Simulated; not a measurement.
# Cl8Bi4, revPBE: a self-consistent calculation at fixed positions

Program: an electronic-structure code (development build), plane waves with its own PAW datasets. The cell is a known structure type with other elements put in, at an estimated volume. It was generated, and needn't be a real material.

## Input

Lengths are in Å, energies in eV and positions fractional. Keys for the starting density, mixing and convergence are left out.

```yaml
crystal:
  lattice:
    - [8.005352, 0.0, 0.0]
    - [0.0, 9.457882, 0.0]
    - [0.0, 0.0, 4.550713]
  atoms:
    - { symbol: Cl, position: [0.022, 0.845, 0.25] }
    - { symbol: Cl, position: [0.978, 0.155, 0.75] }
    - { symbol: Cl, position: [0.522, 0.655, 0.25] }
    - { symbol: Cl, position: [0.478, 0.345, 0.75] }
    - { symbol: Cl, position: [0.644, 0.075, 0.25] }
    - { symbol: Cl, position: [0.356, 0.925, 0.75] }
    - { symbol: Cl, position: [0.144, 0.425, 0.25] }
    - { symbol: Cl, position: [0.856, 0.575, 0.75] }
    - { symbol: Bi, position: [0.231, 0.074, 0.25] }
    - { symbol: Bi, position: [0.769, 0.926, 0.75] }
    - { symbol: Bi, position: [0.731, 0.426, 0.25] }
    - { symbol: Bi, position: [0.269, 0.574, 0.75] }
kpoints:
  mp_grid: { grid: [3, 2, 4], shift: [0.0, 0.5, 0.5] }
magnetization:
  spin_polarized: false
scf:
  occupations: { method: fermi_dirac }
  lower_state_search: "off"
hamiltonian:
  pseudopotentials: { kind: paw }
  xc: revpbe
basis:
  ecutwfc: 420
```

## Result

- Free energy: -58293.8379 eV per cell, -4857.8198 eV per atom (its zero depends on the PAW datasets)
- Energy extrapolated to zero smearing: -58293.6701 eV per cell
- Valence electrons: 116
- k-points at the start of the run: 4
- Spin: not polarised

Electrons near each atom are the smooth valence density's integral over a sphere (radii in Å: Cl 1.28, Bi 1.40). The spheres may overlap, only waves up to 11 Å⁻¹ are summed, and the values aren't ionic charges.

| Atom | Electrons |
|---|---|
| Cl 1 | 6.15 |
| Cl 2 | 6.15 |
| Cl 3 | 6.15 |
| Cl 4 | 6.15 |
| Cl 5 | 6.16 |
| Cl 6 | 6.16 |
| Cl 7 | 6.16 |
| Cl 8 | 6.16 |
| Bi 9 | 12.52 |
| Bi 10 | 12.52 |
| Bi 11 | 12.52 |
| Bi 12 | 12.52 |

Long-wave Fourier components of the smooth valence density, as its integral over the cell times exp(-iG·r), in electrons:

| h k l | d, Å | Re | Im |
|---|---|---|---|
| 1 1 0 | 6.110 | 5.38 | 0.00 |
| 1 -1 0 | 6.110 | 5.38 | 0.00 |
| 0 2 0 | 4.729 | 31.1 | 0.00 |
| 0 1 1 | 4.101 | -11.0 | 0.00 |
| 0 1 -1 | 4.101 | 11.0 | 0.00 |
| 1 2 0 | 4.072 | -17.2 | 0.00 |
| 1 -2 0 | 4.072 | 17.2 | 0.00 |
| 2 0 0 | 4.003 | -24.8 | 0.00 |
| 2 1 0 | 3.686 | -7.91 | 0.00 |
| 2 -1 0 | 3.686 | 7.91 | 0.00 |
| 1 1 1 | 3.650 | -22.1 | 0.00 |
| 1 1 -1 | 3.650 | 22.1 | 0.00 |
| 1 -1 1 | 3.650 | -22.1 | 0.00 |
| 1 -1 -1 | 3.650 | 22.1 | 0.00 |

This state isn't known to be the ground state.
